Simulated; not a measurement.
# V2Mn4O8, PBE +U: a self-consistent calculation at fixed positions

Program: an electronic-structure code (development build), plane waves with its own PAW datasets. The cell is a known structure type with other elements put in, at an estimated volume. It was generated, and needn't be a real material.

## Input

Lengths are in Å, energies in eV and positions fractional. Keys for the starting density, mixing and convergence are left out.

```yaml
crystal:
  lattice:
    - [0.0, 4.02705831, 4.02705831]
    - [4.02705831, 0.0, 4.02705831]
    - [4.02705831, 4.02705831, 0.0]
  atoms:
    - { symbol: V, position: [0.125, 0.125, 0.125] }
    - { symbol: V, position: [0.875, 0.875, 0.875] }
    - { symbol: Mn, position: [0.5, 0.5, 0.5] }
    - { symbol: Mn, position: [0.0, 0.5, 0.5] }
    - { symbol: Mn, position: [0.5, 0.5, 0.0] }
    - { symbol: Mn, position: [0.5, 0.0, 0.5] }
    - { symbol: O, position: [0.2634, 0.2634, 0.2634] }
    - { symbol: O, position: [0.2902, 0.7366, 0.7366] }
    - { symbol: O, position: [0.2634, 0.2634, 0.7098] }
    - { symbol: O, position: [0.7366, 0.2902, 0.7366] }
    - { symbol: O, position: [0.7098, 0.2634, 0.2634] }
    - { symbol: O, position: [0.7366, 0.7366, 0.7366] }
    - { symbol: O, position: [0.2634, 0.7098, 0.2634] }
    - { symbol: O, position: [0.7366, 0.7366, 0.2902] }
kpoints:
  mp_grid: { grid: [4, 4, 4], shift: [0.0, 0.0, 0.0] }
magnetization:
  spin_polarized: true
scf:
  occupations: { method: fermi_dirac, width: 0.0274 }
hamiltonian:
  pseudopotentials: { kind: paw }
  xc: pbe
  hubbard:
    projectors: all-electron-ortho-atomic
    sites:
      - { species: Mn, l: d, u: 7.41, j: 0.59 }
      - { species: V, l: d, u: 5.6, j: 0.88 }
basis:
  ecutwfc: 420
```

## Result

- Free energy: -25942.7368 eV per cell, -1853.0526 eV per atom (its zero depends on the PAW datasets)
- Energy extrapolated to zero smearing: -25942.7314 eV per cell
- Valence electrons: 134
- k-points at the start of the run: 8
- Spin: collinear
- Total spin moment of the cell: about 22.0 μB

Electrons near each atom are the smooth valence density's integral over a sphere (radii in Å: V 1.40, Mn 1.40, O 0.95). The spheres may overlap, only waves up to 11 Å⁻¹ are summed, and the values aren't ionic charges. The spin moments are the program's own, from other spheres that don't overlap.

| Atom | Electrons | Spin moment, μB |
|---|---|---|
| V 1 | 12.78 | 1.70 |
| V 2 | 12.78 | 1.70 |
| Mn 3 | 15.91 | 3.69 |
| Mn 4 | 15.91 | 3.69 |
| Mn 5 | 15.91 | 3.69 |
| Mn 6 | 15.91 | 3.69 |
| O 7 | 5.92 | -0.03 |
| O 8 | 5.92 | -0.03 |
| O 9 | 5.92 | -0.03 |
| O 10 | 5.92 | -0.03 |
| O 11 | 5.92 | -0.03 |
| O 12 | 5.92 | -0.03 |
| O 13 | 5.92 | -0.03 |
| O 14 | 5.92 | -0.03 |

Long-wave Fourier components of the smooth valence density, as its integral over the cell times exp(-iG·r), in electrons:

| h k l | d, Å | Re | Im |
|---|---|---|---|
| 0 0 1 | 4.650 | -15.8 | 0.00 |
| 0 1 0 | 4.650 | -15.8 | 0.00 |
| 1 0 0 | 4.650 | -15.8 | 0.00 |
| 1 1 1 | 4.650 | 15.8 | 0.00 |
| 0 1 -1 | 2.848 | 16.9 | 0.00 |
| 1 0 -1 | 2.848 | 16.9 | 0.00 |
| 1 1 2 | 2.848 | -16.9 | 0.00 |
| 1 2 1 | 2.848 | -16.9 | 0.00 |
| 1 -1 0 | 2.848 | 16.9 | 0.00 |
| 2 1 1 | 2.848 | -16.9 | 0.00 |
| 0 1 2 | 2.428 | -26.6 | 0.00 |
| 0 2 1 | 2.428 | -26.6 | 0.00 |
| 1 0 2 | 2.428 | -26.6 | 0.00 |
| 1 2 2 | 2.428 | -26.6 | 0.00 |

This state isn't known to be the ground state.
